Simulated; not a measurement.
# PdI, a composed functional: a self-consistent calculation at fixed positions

Program: an electronic-structure code (development build), plane waves with its own PAW datasets. The cell is a known structure type with other elements put in, at an estimated volume. It was generated, and needn't be a real material.

## Input

Lengths are in Å, energies in eV and positions fractional. Keys for the starting density, mixing and convergence are left out.

```yaml
crystal:
  lattice:
    - [0.0, 3.07589588, 3.07589588]
    - [3.07589588, 0.0, 3.07589588]
    - [3.07589588, 3.07589588, 0.0]
  atoms:
    - { symbol: Pd, position: [0.0, 0.0, 0.0] }
    - { symbol: I, position: [0.25, 0.25, 0.25] }
kpoints:
  mp_grid: { grid: [5, 5, 5], shift: [0.0, 0.0, 0.0] }
magnetization:
  spin_polarized: false
scf:
  occupations: { method: fermi_dirac }
  lower_state_search: "off"
hamiltonian:
  pseudopotentials: { kind: paw }
  xc: { exchange: pbe, correlation: pbe }
basis:
  ecutwfc: 420
```

## Result

- Free energy: -14485.7439 eV per cell, -7242.8720 eV per atom (its zero depends on the PAW datasets)
- Energy extrapolated to zero smearing: -14485.7143 eV per cell
- Valence electrons: 35
- k-points at the start of the run: 10
- Spin: not polarised

Electrons near each atom are the smooth valence density's integral over a sphere (radii in Å: Pd 1.40, I 1.40). The spheres may overlap, only waves up to 11 Å⁻¹ are summed, and the values aren't ionic charges.

| Atom | Electrons |
|---|---|
| Pd 1 | 17.28 |
| I 2 | 15.13 |

Long-wave Fourier components of the smooth valence density, as its integral over the cell times exp(-iG·r), in electrons:

| h k l | d, Å | Re | Im |
|---|---|---|---|
| 0 0 1 | 3.552 | 13.1 | -11.4 |
| 0 1 0 | 3.552 | 13.1 | -11.4 |
| 1 0 0 | 3.552 | 13.1 | -11.4 |
| 1 1 1 | 3.552 | 13.1 | 11.4 |
| 0 1 1 | 3.076 | 1.60 | 0.00 |
| 1 0 1 | 3.076 | 1.60 | 0.00 |
| 1 1 0 | 3.076 | 1.60 | 0.00 |
| 1 2 1 | 2.175 | 15.6 | 0.00 |
| 2 1 1 | 2.175 | 15.6 | 0.00 |
| 0 1 -1 | 2.175 | 15.6 | 0.00 |
| 1 0 -1 | 2.175 | 15.6 | 0.00 |
| 1 1 2 | 2.175 | 15.6 | 0.00 |
| 1 -1 0 | 2.175 | 15.6 | 0.00 |
| 0 1 2 | 1.855 | 6.57 | 5.83 |

This state isn't known to be the ground state.
